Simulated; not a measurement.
# Cs2NaNiF6, a composed functional +U: a self-consistent calculation at fixed positions

Program: an electronic-structure code (development build), plane waves with its own PAW datasets. The cell is a known structure type with other elements put in, at an estimated volume. It was generated, and needn't be a real material.

## Input

Lengths are in Å, energies in eV and positions fractional. Keys for the starting density, mixing and convergence are left out.

```yaml
crystal:
  lattice:
    - [0.0, 4.17482064, 4.17482064]
    - [4.17482064, 0.0, 4.17482064]
    - [4.17482064, 4.17482064, 0.0]
  atoms:
    - { symbol: Cs, position: [0.25, 0.25, 0.25] }
    - { symbol: Cs, position: [0.75, 0.75, 0.75] }
    - { symbol: Na, position: [0.5, 0.5, 0.5] }
    - { symbol: Ni, position: [0.0, 0.0, 0.0] }
    - { symbol: F, position: [0.7775, 0.2225, 0.2225] }
    - { symbol: F, position: [0.2225, 0.7775, 0.2225] }
    - { symbol: F, position: [0.2225, 0.7775, 0.7775] }
    - { symbol: F, position: [0.7775, 0.2225, 0.7775] }
    - { symbol: F, position: [0.2225, 0.2225, 0.7775] }
    - { symbol: F, position: [0.7775, 0.7775, 0.2225] }
kpoints:
  mp_grid: { grid: [4, 4, 4], shift: [0.0, 0.0, 0.0] }
magnetization:
  spin_polarized: false
scf:
  occupations: { method: fermi_dirac }
  lower_state_search: "off"
hamiltonian:
  pseudopotentials: { kind: paw }
  xc:
    exchange: { pbe: { weight: 1.0, kappa: 0.911, mu: 0.2418 } }
    correlation: pbe
  hubbard:
    projectors: all-electron-ortho-atomic
    sites: [{ species: Ni, l: d, u_eff: 4.02 }]
basis:
  ecutwfc: 420
```

## Result

- Free energy: -23598.3364 eV per cell, -2359.8336 eV per atom (its zero depends on the PAW datasets)
- Energy extrapolated to zero smearing: -23598.2357 eV per cell
- Valence electrons: 87
- k-points at the start of the run: 8
- Spin: not polarised

Electrons near each atom are the smooth valence density's integral over a sphere (radii in Å: Cs 1.40, Na 1.40, Ni 1.38, F 0.96). The spheres may overlap, only waves up to 11 Å⁻¹ are summed, and the values aren't ionic charges.

| Atom | Electrons |
|---|---|
| Cs 1 | 6.74 |
| Cs 2 | 6.74 |
| Na 3 | 8.36 |
| Ni 4 | 18.89 |
| F 5 | 6.73 |
| F 6 | 6.73 |
| F 7 | 6.73 |
| F 8 | 6.73 |
| F 9 | 6.73 |
| F 10 | 6.73 |

Eigenvalues of the Hubbard occupation matrices (for one spin):

- Ni 4 3d: 0.53 0.53 1.00 1.00 1.00

Long-wave Fourier components of the smooth valence density, as the integral over the cell of the density times exp(-iG·r), in electrons:

| h k l | d, Å | Re | Im |
|---|---|---|---|
| 0 0 1 | 4.821 | 14.6 | 0.00 |
| 0 1 0 | 4.821 | 14.6 | 0.00 |
| 1 0 0 | 4.821 | 14.6 | 0.00 |
| 1 1 1 | 4.821 | 14.6 | 0.00 |
| 0 1 1 | 4.175 | 25.7 | 0.00 |
| 1 0 1 | 4.175 | 25.7 | 0.00 |
| 1 1 0 | 4.175 | 25.7 | 0.00 |
| 0 1 -1 | 2.952 | 16.0 | 0.00 |
| 1 0 -1 | 2.952 | 16.0 | 0.00 |
| 1 1 2 | 2.952 | 16.0 | 0.00 |
| 1 2 1 | 2.952 | 16.0 | 0.00 |
| 1 -1 0 | 2.952 | 16.0 | 0.00 |
| 2 1 1 | 2.952 | 16.0 | 0.00 |
| 0 1 2 | 2.518 | 4.54 | 0.00 |

This state isn't known to be the ground state. Spin polarisation was switched off, and a magnetic state may lie much lower.
